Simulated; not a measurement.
# PDy, r2SCAN: a self-consistent calculation at fixed positions

Program: an electronic-structure code (development build), plane waves with its own PAW datasets. The cell is a known structure type with other elements put in, at an estimated volume. It was generated, and needn't be a real material.

## Input

Lengths are in Å, energies in eV and positions fractional. Keys for the starting density, mixing and convergence are left out.

```yaml
crystal:
  lattice:
    - [0.0, 2.848457, 2.848457]
    - [2.848457, 0.0, 2.848457]
    - [2.848457, 2.848457, 0.0]
  atoms:
    - { symbol: P, position: [0.0, 0.0, 0.0] }
    - { symbol: Dy, position: [0.5, 0.5, 0.5] }
kpoints:
  mp_grid: { grid: [6, 6, 6], shift: [0.0, 0.0, 0.0] }
magnetization:
  spin_polarized: false
scf:
  occupations: { method: fermi_dirac, width: 0.0141 }
  lower_state_search: standard
hamiltonian:
  pseudopotentials: { kind: paw }
  xc: r2scan
basis:
  ecutwfc: 500
```

## Result

- Free energy: -11375.7398 eV per cell, -5687.8699 eV per atom (its zero depends on the PAW datasets)
- Energy extrapolated to zero smearing: -11375.7303 eV per cell
- Valence electrons: 25
- k-points at the start of the run: 112 (the crystal's symmetry wasn't imposed)
- Spin: not polarised

Electrons near each atom are the smooth valence density's integral over a sphere (radii in Å: P 1.39, Dy 1.40). The spheres may overlap, only waves up to 11 Å⁻¹ are summed, and the values aren't ionic charges.

| Atom | Electrons |
|---|---|
| P 1 | 4.60 |
| Dy 2 | 17.79 |

Long-wave Fourier components of the smooth valence density, as its integral over the cell times exp(-iG·r), in electrons:

| h k l | d, Å | Re | Im |
|---|---|---|---|
| 0 0 1 | 3.289 | -11.1 | 0.00 |
| 0 1 0 | 3.289 | -11.1 | 0.00 |
| 1 0 0 | 3.289 | -11.1 | 0.00 |
| 1 1 1 | 3.289 | -11.1 | 0.00 |
| 0 1 1 | 2.849 | 13.7 | 0.00 |
| 1 0 1 | 2.849 | 13.7 | 0.00 |
| 1 1 0 | 2.849 | 13.7 | 0.00 |
| 0 1 -1 | 2.014 | 8.96 | 0.00 |
| 1 0 -1 | 2.014 | 8.96 | 0.00 |
| 1 -1 0 | 2.014 | 8.96 | 0.00 |
| 1 1 2 | 2.014 | 8.96 | 0.00 |
| 1 2 1 | 2.014 | 8.96 | 0.00 |
| 2 1 1 | 2.014 | 8.96 | 0.00 |
| 1 -1 1 | 1.718 | -7.08 | 0.00 |

This state isn't known to be the ground state.
